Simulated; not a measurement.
# Si2Dy, PBE: a self-consistent calculation at fixed positions

Program: an electronic-structure code (development build), plane waves with its own PAW datasets. The cell matches entry 4343677 of the Crystallography Open Database, at 1.021 times its volume per atom.

## Input

Lengths are in Å, energies in eV and positions fractional. Keys for the starting density, mixing and convergence are left out.

```yaml
crystal:
  lattice:
    - [3.856809, 0.0, 0.0]
    - [-1.928404, 3.340097, 0.0]
    - [0.0, 0.0, 4.148838]
  atoms:
    - { symbol: Si, position: [0.3333, 0.6667, 0.5] }
    - { symbol: Si, position: [0.6666, 0.3333, 0.5] }
    - { symbol: Dy, position: [0.0, 0.0, 0.0] }
kpoints:
  mp_grid: { grid: [5, 5, 4], shift: [0.0, 0.0, 0.5] }
magnetization:
  spin_polarized: false
scf:
  occupations: { method: fermi_dirac }
  lower_state_search: "off"
hamiltonian:
  pseudopotentials: { kind: paw }
  xc: pbe
basis:
  ecutwfc: 420
```

## Result

- Free energy: -11875.1579 eV per cell, -3958.3860 eV per atom (its zero depends on the PAW datasets)
- Energy extrapolated to zero smearing: -11874.8146 eV per cell
- Valence electrons: 28
- k-points at the start of the run: 18
- Spin: not polarised

Electrons near each atom are the smooth valence density's integral over a sphere (radii in Å: Si 1.40, Dy 1.40). The spheres may overlap, only waves up to 11 Å⁻¹ are summed, and the values aren't ionic charges.

| Atom | Electrons |
|---|---|
| Si 1 | 3.89 |
| Si 2 | 3.89 |
| Dy 3 | 18.02 |

Long-wave Fourier components of the smooth valence density, as the integral over the cell of the density times exp(-iG·r), in electrons:

| h k l | d, Å | Re | Im |
|---|---|---|---|
| 0 0 1 | 4.149 | 11.2 | 0.00 |
| 0 1 0 | 3.340 | 12.2 | 0.00 |
| 1 0 0 | 3.340 | 12.2 | 0.00 |
| 1 -1 0 | 3.340 | 12.2 | 0.00 |
| 0 1 1 | 2.602 | 12.0 | 0.00 |
| 0 1 -1 | 2.602 | 12.0 | 0.00 |
| 1 0 1 | 2.602 | 12.0 | 0.00 |
| 1 0 -1 | 2.602 | 12.0 | 0.00 |
| 1 -1 1 | 2.602 | 12.0 | 0.00 |
| 1 -1 -1 | 2.602 | 12.0 | 0.00 |
| 0 0 2 | 2.074 | 9.21 | 0.00 |
| 1 1 0 | 1.928 | 8.17 | 0.00 |
| 1 -2 0 | 1.928 | 8.17 | 0.00 |
| 2 -1 0 | 1.928 | 8.17 | 0.00 |

This state isn't known to be the ground state. Spin polarisation was switched off, and a magnetic state may lie much lower.
